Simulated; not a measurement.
# AsCa3Cl3, PBE: a self-consistent calculation at fixed positions

Program: an electronic-structure code (development build), plane waves with its own PAW datasets. The cell is a slab in vacuum. It was generated, and needn't be a real material.

## Input

Lengths are in Å, energies in eV and positions fractional. Keys for the starting density, mixing and convergence are left out.

```yaml
crystal:
  lattice:
    - [5.776748, 0.0, 0.0]
    - [0.047491, -5.749464, 0.0]
    - [0.0, 0.0, 17.41819]
  atoms:
    - { symbol: As, position: [0.985886, 0.007901, 0.078572] }
    - { symbol: Ca, position: [0.496713, 0.002321, 0.087027] }
    - { symbol: Ca, position: [0.988742, 0.995126, 0.250235] }
    - { symbol: Ca, position: [0.995916, 0.510301, 0.080272] }
    - { symbol: Cl, position: [0.984608, 0.484971, 0.249207] }
    - { symbol: Cl, position: [0.510784, 0.508359, 0.079389] }
    - { symbol: Cl, position: [0.487541, 0.001698, 0.248962] }
kpoints:
  mp_grid: { grid: [3, 3, 1], shift: [0.5, 0.0, 0.0] }
magnetization:
  spin_polarized: false
scf:
  occupations: { method: fermi_dirac }
  lower_state_search: "off"
hamiltonian:
  pseudopotentials: { kind: paw }
  xc: pbe
basis:
  ecutwfc: 420
```

## Result

- Free energy: -13557.9344 eV per cell, -1936.8478 eV per atom (its zero depends on the PAW datasets)
- Energy extrapolated to zero smearing: -13557.9344 eV per cell
- Valence electrons: 66
- k-points at the start of the run: 5
- Spin: not polarised

Electrons near each atom are the smooth valence density's integral over a sphere (radii in Å: As 1.40, Ca 1.40, Cl 1.28). The spheres may overlap, only waves up to 11 Å⁻¹ are summed, and the values aren't ionic charges.

| Atom | Electrons |
|---|---|
| As 1 | 14.15 |
| Ca 2 | 8.40 |
| Ca 3 | 8.33 |
| Ca 4 | 8.39 |
| Cl 5 | 6.21 |
| Cl 6 | 6.24 |
| Cl 7 | 6.22 |

Long-wave Fourier components of the smooth valence density, as its integral over the cell times exp(-iG·r), in electrons:

| h k l | d, Å | Re | Im |
|---|---|---|---|
| 0 0 1 | 17.418 | 36.0 | -43.6 |
| 0 0 2 | 8.709 | -1.74 | -33.4 |
| 0 0 3 | 5.806 | 1.21 | -15.6 |
| 1 0 0 | 5.777 | 15.5 | 2.33 |
| 0 1 0 | 5.750 | 15.6 | -0.35 |
| 1 0 1 | 5.483 | 8.42 | -9.54 |
| 1 0 -1 | 5.483 | 5.58 | 12.5 |
| 0 1 1 | 5.460 | 6.39 | -11.6 |
| 0 1 -1 | 5.460 | 7.12 | 11.6 |
| 1 0 2 | 4.814 | -1.32 | -5.73 |
| 1 0 -2 | 4.814 | -3.93 | 6.24 |
| 0 1 2 | 4.798 | -3.68 | -6.31 |
| 0 1 -2 | 4.798 | -3.73 | 7.06 |
| 0 0 4 | 4.354 | 3.16 | -28.2 |

This state isn't known to be the ground state.
